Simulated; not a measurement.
# P2Ni2Eu, PBE: a self-consistent calculation at fixed positions

Program: an electronic-structure code (development build), plane waves with its own PAW datasets. The cell matches entry 1527591 of the Crystallography Open Database, at 0.980 times its volume per atom.

## Input

Lengths are in Å, energies in eV and positions fractional. Keys for the starting density, mixing and convergence are left out.

```yaml
crystal:
  lattice:
    - [-1.95590686, 1.95590686, 4.70301727]
    - [1.95590686, -1.95590686, 4.70301727]
    - [1.95590686, 1.95590686, -4.70301727]
  atoms:
    - { symbol: P, position: [0.3748, 0.3748, 0.0] }
    - { symbol: P, position: [0.6252, 0.6252, 0.0] }
    - { symbol: Ni, position: [0.75, 0.25, 0.5] }
    - { symbol: Ni, position: [0.25, 0.75, 0.5] }
    - { symbol: Eu, position: [0.0, 0.0, 0.0] }
kpoints:
  mp_grid: { grid: [5, 5, 6], shift: [0.5, 0.5, 0.5] }
magnetization:
  spin_polarized: true
scf:
  occupations: { method: fermi_dirac }
hamiltonian:
  pseudopotentials: { kind: paw }
  xc: pbe
basis:
  ecutwfc: 420
```

## Result

- Free energy: -21961.9947 eV per cell, -4392.3989 eV per atom (its zero depends on the PAW datasets)
- Energy extrapolated to zero smearing: -21961.9227 eV per cell
- Valence electrons: 63
- k-points at the start of the run: 45
- Spin: collinear
- Total spin moment of the cell: about 6.6 μB

Electrons near each atom are the smooth valence density's integral over a sphere (radii in Å: P 1.39, Ni 1.38, Eu 1.40). The spheres may overlap, only waves up to 11 Å⁻¹ are summed, and the values aren't ionic charges. The spin moments are the program's own, from other spheres that don't overlap.

| Atom | Electrons | Spin moment, μB |
|---|---|---|
| P 1 | 4.97 | -0.02 |
| P 2 | 4.97 | -0.02 |
| Ni 3 | 18.14 | -0.02 |
| Ni 4 | 18.14 | -0.02 |
| Eu 5 | 14.93 | 6.51 |

Long-wave Fourier components of the smooth valence density, as its integral over the cell times exp(-iG·r), in electrons:

| h k l | d, Å | Re | Im |
|---|---|---|---|
| 1 1 -1 | 4.703 | -18.8 | 0.00 |
| 0 1 -1 | 3.612 | 7.76 | 0.00 |
| 0 1 0 | 3.612 | 7.76 | 0.00 |
| 1 0 0 | 3.612 | 7.76 | 0.00 |
| 1 0 -1 | 3.612 | 7.76 | 0.00 |
| 0 0 1 | 2.766 | -14.4 | 0.00 |
| 1 -1 0 | 2.766 | -14.4 | 0.00 |
| 1 2 -2 | 2.446 | 9.25 | 0.00 |
| 1 2 -1 | 2.446 | 9.25 | 0.00 |
| 2 1 -1 | 2.446 | 9.25 | 0.00 |
| 2 1 -2 | 2.446 | 9.25 | 0.00 |
| 0 2 -1 | 2.384 | 31.5 | 0.00 |
| 1 1 0 | 2.384 | 31.5 | 0.00 |
| 1 1 -2 | 2.384 | 31.5 | 0.00 |

This state isn't known to be the ground state.
